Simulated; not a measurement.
# Cu6P2, PBE: a self-consistent calculation at fixed positions

Program: an electronic-structure code (development build), plane waves with its own PAW datasets. The cell is strained, with displaced atoms. It was generated, and needn't be a real material.

## Input

Lengths are in Å, energies in eV and positions fractional. Keys for the starting density, mixing and convergence are left out.

```yaml
crystal:
  lattice:
    - [4.11828, 0.000475, 0.000727]
    - [-2.058728, 3.566988, 0.000574]
    - [0.001276, 0.0019, 7.236603]
  atoms:
    - { symbol: Cu, position: [0.01109, 0.01844, 0.207423] }
    - { symbol: Cu, position: [0.984541, 0.968548, 0.806753] }
    - { symbol: P, position: [0.342169, 0.67684, 0.275616] }
    - { symbol: P, position: [0.672551, 0.352741, 0.699402] }
    - { symbol: Cu, position: [0.333254, 0.644903, 0.577596] }
    - { symbol: Cu, position: [0.653041, 0.329536, 0.417328] }
    - { symbol: Cu, position: [0.333015, 0.629564, 0.961935] }
    - { symbol: Cu, position: [0.692879, 0.340543, 0.020455] }
kpoints:
  mp_grid: { grid: [5, 5, 3], shift: [0.0, 0.0, 0.0] }
magnetization:
  spin_polarized: false
scf:
  occupations: { method: fermi_dirac }
  lower_state_search: "off"
hamiltonian:
  pseudopotentials: { kind: paw }
  xc: pbe
basis:
  ecutwfc: 420
```

## Result

- Free energy: -41261.7082 eV per cell, -5157.7135 eV per atom (its zero depends on the PAW datasets)
- Energy extrapolated to zero smearing: -41261.6731 eV per cell
- Valence electrons: 124
- k-points at the start of the run: 38
- Spin: not polarised

Electrons near each atom are the smooth valence density's integral over a sphere (radii in Å: Cu 1.40, P 1.39). The spheres may overlap, only waves up to 11 Å⁻¹ are summed, and the values aren't ionic charges.

| Atom | Electrons |
|---|---|
| Cu 1 | 18.57 |
| Cu 2 | 18.58 |
| P 3 | 4.84 |
| P 4 | 5.00 |
| Cu 5 | 18.74 |
| Cu 6 | 18.86 |
| Cu 7 | 18.78 |
| Cu 8 | 18.65 |

Long-wave Fourier components of the smooth valence density, as its integral over the cell times exp(-iG·r), in electrons:

| h k l | d, Å | Re | Im |
|---|---|---|---|
| 0 0 1 | 7.237 | 12.9 | 0.82 |
| 0 0 2 | 3.618 | 16.3 | 5.34 |
| 0 1 0 | 3.567 | -7.87 | -1.67 |
| 1 0 0 | 3.567 | -1.30 | 0.91 |
| 1 -1 0 | 3.566 | 2.20 | 1.98 |
| 0 1 1 | 3.200 | -11.4 | -3.18 |
| 1 0 1 | 3.200 | 22.5 | 1.44 |
| 1 -1 1 | 3.199 | -5.22 | 1.90 |
| 0 1 -1 | 3.199 | 23.3 | 2.82 |
| 1 -1 -1 | 3.199 | 19.8 | 0.88 |
| 1 0 -1 | 3.199 | -0.04 | 2.63 |
| 0 1 2 | 2.541 | -35.1 | -2.28 |
| 1 0 2 | 2.541 | -49.6 | -0.11 |
| 1 -1 2 | 2.540 | -25.4 | 3.57 |

This state isn't known to be the ground state.
